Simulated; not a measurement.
# Sc2Ge2Au2, LDA: a self-consistent calculation at fixed positions

Program: an electronic-structure code (development build), plane waves with its own PAW datasets. The cell is a slab in vacuum. It was generated, and needn't be a real material.

## Input

Lengths are in Å, energies in eV and positions fractional. Keys for the starting density, mixing and convergence are left out.

```yaml
crystal:
  lattice:
    - [7.052924, 0.0, 0.0]
    - [0.024985, 4.384451, 0.0]
    - [0.0, 0.0, 19.76849988]
  atoms:
    - { symbol: Sc, position: [0.988671, 0.430934, 0.57002301] }
    - { symbol: Sc, position: [0.49214, 0.345148, 0.55357151] }
    - { symbol: Ge, position: [0.300603, 0.456722, 0.4407864] }
    - { symbol: Ge, position: [0.79968, 0.918094, 0.49488303] }
    - { symbol: Au, position: [0.736241, 0.385629, 0.42997699] }
    - { symbol: Au, position: [0.237079, 0.886185, 0.49487104] }
kpoints:
  mp_grid: { grid: [3, 4, 1], shift: [0.0, 0.0, 0.0] }
magnetization:
  spin_polarized: false
scf:
  occupations: { method: fermi_dirac, width: 0.0338 }
  lower_state_search: "off"
hamiltonian:
  pseudopotentials: { kind: paw }
  xc: lda
efield:
  axis: 3
  dipole_correction: true
basis:
  ecutwfc: 420
```

## Result

- Free energy: -38335.0887 eV per cell, -6389.1814 eV per atom (its zero depends on the PAW datasets)
- Energy extrapolated to zero smearing: -38335.0661 eV per cell
- Valence electrons: 88
- k-points at the start of the run: 7
- Spin: not polarised

Electrons near each atom are the smooth valence density's integral over a sphere (radii in Å: Sc 1.40, Ge 1.40, Au 1.40). The spheres may overlap, only waves up to 11 Å⁻¹ are summed, and the values aren't ionic charges.

| Atom | Electrons |
|---|---|
| Sc 1 | 9.29 |
| Sc 2 | 9.40 |
| Ge 3 | 13.07 |
| Ge 4 | 12.87 |
| Au 5 | 17.78 |
| Au 6 | 17.98 |

Long-wave Fourier components of the smooth valence density, as its integral over the cell times exp(-iG·r), in electrons:

| h k l | d, Å | Re | Im |
|---|---|---|---|
| 0 0 1 | 19.768 | -82.5 | -5.98 |
| 0 0 2 | 9.884 | 67.5 | 10.9 |
| 1 0 0 | 7.053 | -0.19 | 0.23 |
| 1 0 1 | 6.643 | 2.65 | 3.38 |
| 1 0 -1 | 6.643 | -2.38 | -2.18 |
| 0 0 3 | 6.590 | -47.2 | -13.7 |
| 1 0 2 | 5.741 | -4.04 | -7.46 |
| 1 0 -2 | 5.741 | 4.21 | 1.95 |
| 0 0 4 | 4.942 | 26.1 | 14.0 |
| 1 0 3 | 4.815 | 3.74 | 10.6 |
| 1 0 -3 | 4.815 | -4.81 | 0.15 |
| 0 1 0 | 4.385 | -12.6 | -7.38 |
| 0 1 1 | 4.280 | 8.58 | 9.11 |
| 0 1 -1 | 4.280 | 11.0 | 1.93 |

This state isn't known to be the ground state.
